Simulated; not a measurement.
# Mn2Ir2, r2SCAN with spin-orbit coupling: a self-consistent calculation at fixed positions

Program: an electronic-structure code (development build), plane waves with its own PAW datasets. The cell matches entry 1537920 of the Crystallography Open Database, at 0.999 times its volume per atom.

## Input

Lengths are in Å, energies in eV and positions fractional. Keys for the starting density, mixing and convergence are left out.

```yaml
crystal:
  lattice:
    - [3.85396, 0.0, 0.0]
    - [0.0, 3.85396, 0.0]
    - [0.0, 0.0, 3.642017]
  atoms:
    - { symbol: Mn, position: [0.0, 0.5, 0.5] }
    - { symbol: Mn, position: [0.5, 0.0, 0.5] }
    - { symbol: Ir, position: [0.0, 0.0, 0.0] }
    - { symbol: Ir, position: [0.5, 0.5, 0.0] }
kpoints:
  mp_grid: { grid: [5, 5, 5], shift: [0.0, 0.0, 0.5] }
magnetization:
  noncollinear: true
  spin_orbit: true
scf:
  occupations: { method: fermi_dirac, width: 0.1435 }
hamiltonian:
  pseudopotentials: { kind: paw_fr }
  xc: r2scan
basis:
  ecutwfc: 500
```

## Result

- Free energy: -31652.9207 eV per cell, -7913.2302 eV per atom (its zero depends on the PAW datasets)
- Energy extrapolated to zero smearing: -31652.7241 eV per cell
- Valence electrons: 64
- k-points at the start of the run: 18
- Spin: spinor wavefunctions, with every site's spin moment under 0.01 μB

Electrons near each atom are the smooth valence density's integral over a sphere (radii in Å: Mn 1.40, Ir 1.40). The spheres may overlap, only waves up to 11 Å⁻¹ are summed, and the values aren't ionic charges.

| Atom | Electrons |
|---|---|
| Mn 1 | 14.80 |
| Mn 2 | 14.80 |
| Ir 3 | 16.12 |
| Ir 4 | 16.12 |

Long-wave Fourier components of the smooth valence density, as its integral over the cell times exp(-iG·r), in electrons:

| h k l | d, Å | Re | Im |
|---|---|---|---|
| 0 0 1 | 3.642 | 0.22 | 0.00 |
| 1 1 0 | 2.725 | -1.57 | 0.00 |
| 1 -1 0 | 2.725 | -1.57 | 0.00 |
| 1 1 1 | 2.182 | 29.3 | 0.00 |
| 1 1 -1 | 2.182 | 29.3 | 0.00 |
| 1 -1 1 | 2.182 | 29.3 | 0.00 |
| 1 -1 -1 | 2.182 | 29.3 | 0.00 |
| 0 2 0 | 1.927 | 24.8 | 0.00 |
| 2 0 0 | 1.927 | 24.8 | 0.00 |
| 0 0 2 | 1.821 | 22.7 | 0.00 |
| 0 2 1 | 1.703 | -4.26 | 0.00 |
| 0 2 -1 | 1.703 | -4.26 | 0.00 |
| 2 0 1 | 1.703 | -4.26 | 0.00 |
| 2 0 -1 | 1.703 | -4.26 | 0.00 |

A later search on this cell and these settings reached a lower state, so the state above isn't the ground state.
